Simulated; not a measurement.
# Sb2Pt2Ca4, PBE with spin-orbit coupling: a self-consistent calculation at fixed positions

Program: an electronic-structure code (development build), plane waves with its own PAW datasets. The cell is a known structure type with other elements put in, at an estimated volume. It was generated, and needn't be a real material.

## Input

Lengths are in Å, energies in eV and positions fractional. Keys for the starting density, mixing and convergence are left out.

```yaml
crystal:
  lattice:
    - [4.706929, 3.835952, 0.0]
    - [4.706929, -3.835952, 0.0]
    - [0.0, 0.0, -5.925891]
  atoms:
    - { symbol: Sb, position: [0.2076, 0.7924, 0.75] }
    - { symbol: Sb, position: [0.7924, 0.2076, 0.25] }
    - { symbol: Pt, position: [0.5, 0.5, 0.0] }
    - { symbol: Pt, position: [0.5, 0.5, 0.5] }
    - { symbol: Ca, position: [0.6614, 0.9836, 0.75] }
    - { symbol: Ca, position: [0.3386, 0.0164, 0.25] }
    - { symbol: Ca, position: [0.9836, 0.6614, 0.25] }
    - { symbol: Ca, position: [0.0164, 0.3386, 0.75] }
kpoints:
  mp_grid: { grid: [3, 3, 3], shift: [0.5, 0.5, 0.0] }
magnetization:
  noncollinear: true
  spin_orbit: true
scf:
  occupations: { method: fermi_dirac }
hamiltonian:
  pseudopotentials: { kind: paw_fr }
  xc: pbe
basis:
  ecutwfc: 420
```

## Result

- Free energy: -45362.7134 eV per cell, -5670.3392 eV per atom (its zero depends on the PAW datasets)
- Energy extrapolated to zero smearing: -45362.5890 eV per cell
- Valence electrons: 106
- k-points at the start of the run: 8
- Spin: spinor wavefunctions, with every site's spin moment under 0.01 μB

Electrons near each atom are the smooth valence density's integral over a sphere (radii in Å: Sb 1.40, Pt 1.40, Ca 1.40). The spheres may overlap, only waves up to 11 Å⁻¹ are summed, and the values aren't ionic charges.

| Atom | Electrons |
|---|---|
| Sb 1 | 13.25 |
| Sb 2 | 13.25 |
| Pt 3 | 16.84 |
| Pt 4 | 16.84 |
| Ca 5 | 8.41 |
| Ca 6 | 8.41 |
| Ca 7 | 8.41 |
| Ca 8 | 8.41 |

Long-wave Fourier components of the smooth valence density, as its integral over the cell times exp(-iG·r), in electrons:

| h k l | d, Å | Re | Im |
|---|---|---|---|
| 0 1 0 | 5.947 | -17.1 | 0.00 |
| 1 0 0 | 5.947 | -17.1 | 0.00 |
| 1 1 0 | 4.707 | 34.4 | 0.00 |
| 0 1 1 | 4.198 | -11.0 | 0.00 |
| 0 1 -1 | 4.198 | 11.0 | 0.00 |
| 1 0 1 | 4.198 | 11.0 | 0.00 |
| 1 0 -1 | 4.198 | -11.0 | 0.00 |
| 1 -1 0 | 3.836 | -3.63 | 0.00 |
| 1 -1 1 | 3.220 | -11.3 | 0.00 |
| 1 -1 -1 | 3.220 | 11.3 | 0.00 |
| 0 2 0 | 2.974 | 12.2 | 0.00 |
| 2 0 0 | 2.974 | 12.2 | 0.00 |
| 0 0 2 | 2.963 | -18.4 | 0.00 |
| 1 2 0 | 2.904 | -27.5 | 0.00 |

This state isn't known to be the ground state.
